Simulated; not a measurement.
# Ca2Ir2O6, a composed functional: a self-consistent calculation at fixed positions

Program: an electronic-structure code (development build), plane waves with its own PAW datasets. The cell matches entry 9010354 of the Crystallography Open Database, at 1.031 times its volume per atom.

## Input

Lengths are in Å, energies in eV and positions fractional. Keys for the starting density, mixing and convergence are left out.

```yaml
crystal:
  lattice:
    - [1.58330306, 4.98838558, 0.0]
    - [1.58330306, -4.98838558, 0.0]
    - [0.0, 0.0, -7.3698562]
  atoms:
    - { symbol: Ca, position: [0.25019, 0.74981, 0.75] }
    - { symbol: Ca, position: [0.74981, 0.25019, 0.25] }
    - { symbol: Ir, position: [0.0, 0.0, 0.0] }
    - { symbol: Ir, position: [0.0, 0.0, 0.5] }
    - { symbol: O, position: [0.92541, 0.07459, 0.75] }
    - { symbol: O, position: [0.07459, 0.92541, 0.25] }
    - { symbol: O, position: [0.62692, 0.37308, 0.94936] }
    - { symbol: O, position: [0.37308, 0.62692, 0.44936] }
    - { symbol: O, position: [0.37308, 0.62692, 0.05064] }
    - { symbol: O, position: [0.62692, 0.37308, 0.55064] }
kpoints:
  mp_grid: { grid: [6, 6, 3], shift: [0.0, 0.0, 0.5] }
magnetization:
  spin_polarized: false
scf:
  occupations: { method: fermi_dirac }
  lower_state_search: "off"
hamiltonian:
  pseudopotentials: { kind: paw }
  xc:
    exchange: { pbe: { weight: 1.0, kappa: 0.853, mu: 0.1659 } }
    correlation: pbe
basis:
  ecutwfc: 420
```

## Result

- Free energy: -30692.8667 eV per cell, -3069.2867 eV per atom (its zero depends on the PAW datasets)
- Energy extrapolated to zero smearing: -30692.7726 eV per cell
- Valence electrons: 90
- k-points at the start of the run: 26
- Spin: not polarised

Electrons near each atom are the smooth valence density's integral over a sphere (radii in Å: Ca 1.40, Ir 1.40, O 0.95). The spheres may overlap, only waves up to 11 Å⁻¹ are summed, and the values aren't ionic charges.

| Atom | Electrons |
|---|---|
| Ca 1 | 8.59 |
| Ca 2 | 8.59 |
| Ir 3 | 16.35 |
| Ir 4 | 16.35 |
| O 5 | 5.72 |
| O 6 | 5.72 |
| O 7 | 5.66 |
| O 8 | 5.66 |
| O 9 | 5.66 |
| O 10 | 5.66 |

Long-wave Fourier components of the smooth valence density, as its integral over the cell times exp(-iG·r), in electrons:

| h k l | d, Å | Re | Im |
|---|---|---|---|
| 1 -1 0 | 4.988 | 17.6 | 0.00 |
| 1 -1 1 | 4.131 | -1.85 | 0.00 |
| 1 -1 -1 | 4.131 | 1.85 | 0.00 |
| 0 0 2 | 3.685 | 16.0 | 0.00 |
| 0 1 0 | 3.018 | 15.1 | 0.00 |
| 1 0 0 | 3.018 | 15.1 | 0.00 |
| 1 -1 2 | 2.964 | 24.8 | 0.00 |
| 1 -1 -2 | 2.964 | 24.8 | 0.00 |
| 0 1 1 | 2.793 | -2.95 | 0.00 |
| 0 1 -1 | 2.793 | 2.95 | 0.00 |
| 1 0 1 | 2.793 | 2.95 | 0.00 |
| 1 0 -1 | 2.793 | -2.95 | 0.00 |
| 2 -2 0 | 2.494 | 7.53 | 0.00 |
| 2 -2 1 | 2.363 | -7.03 | 0.00 |

This state isn't known to be the ground state.
